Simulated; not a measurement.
# As2Rh2La2, a composed functional: a self-consistent calculation at fixed positions

Program: an electronic-structure code (development build), plane waves with its own PAW datasets. The cell matches entry 1532308 of the Crystallography Open Database, at 0.963 times its volume per atom.

## Input

Lengths are in Å, energies in eV and positions fractional. Keys for the starting density, mixing and convergence are left out.

```yaml
crystal:
  lattice:
    - [-2.06764976, 2.06764976, 7.38269975]
    - [2.06764976, -2.06764976, 7.38269975]
    - [2.06764976, 2.06764976, -7.38269975]
  atoms:
    - { symbol: As, position: [0.0, 0.0, 0.0] }
    - { symbol: As, position: [0.75, 0.25, 0.5] }
    - { symbol: Rh, position: [0.16511, 0.16511, 0.0], spin: 1.0 }
    - { symbol: Rh, position: [0.91511, 0.41511, 0.5], spin: 1.0 }
    - { symbol: La, position: [0.5808, 0.5808, 0.0] }
    - { symbol: La, position: [0.3308, 0.8308, 0.5] }
kpoints:
  mp_grid: { grid: [3, 3, 4], shift: [0, 0, 0] }
magnetization:
  spin_polarized: true
scf:
  occupations: { method: gaussian, width: 0.2186 }
hamiltonian:
  pseudopotentials: { kind: paw }
  xc: { preset: r2scan0, exx: 0.178 }
basis:
  ecutwfc: 500
```

## Result

The hybrid ran on the mesh above. Its free energy and density were then corrected to a 5×5×6 mesh, by adding the change that an r2SCAN run showed between the two meshes.

- Free energy: -35093.5177 eV per cell, -5848.9196 eV per atom (its zero depends on the PAW datasets)
- Valence electrons: 86
- k-points at the start of the run: 14
- Spin: collinear, with every site's spin moment under 0.01 μB

Electrons near each atom are the smooth valence density's integral over a sphere (radii in Å: As 1.40, Rh 1.40, La 1.40). The spheres may overlap, only waves up to 11 Å⁻¹ are summed, and the values aren't ionic charges.

| Atom | Electrons |
|---|---|
| As 1 | 14.51 |
| As 2 | 14.51 |
| Rh 3 | 16.59 |
| Rh 4 | 16.59 |
| La 5 | 8.19 |
| La 6 | 8.19 |

Long-wave Fourier components of the smooth valence density, as its integral over the cell times exp(-iG·r), in electrons:

| h k l | d, Å | Re | Im |
|---|---|---|---|
| 0 1 0 | 3.982 | 4.93 | -21.6 |
| 0 1 -1 | 3.982 | 21.6 | 4.94 |
| 1 0 0 | 3.982 | 21.6 | 4.93 |
| 1 0 -1 | 3.982 | 4.94 | -21.6 |
| 2 2 -2 | 3.691 | 4.67 | 11.5 |
| 1 2 -2 | 3.166 | 2.93 | 5.04 |
| 1 2 -1 | 3.166 | -5.04 | 2.93 |
| 2 1 -2 | 3.166 | -5.04 | 2.93 |
| 2 1 -1 | 3.166 | 2.93 | 5.04 |
| 0 2 -1 | 2.719 | 12.7 | -22.8 |
| 1 1 0 | 2.719 | 12.7 | -22.8 |
| 1 1 -2 | 2.719 | 12.7 | -22.8 |
| 2 0 -1 | 2.719 | 12.7 | -22.8 |
| 2 3 -3 | 2.403 | 5.46 | 23.5 |

This state isn't known to be the ground state.
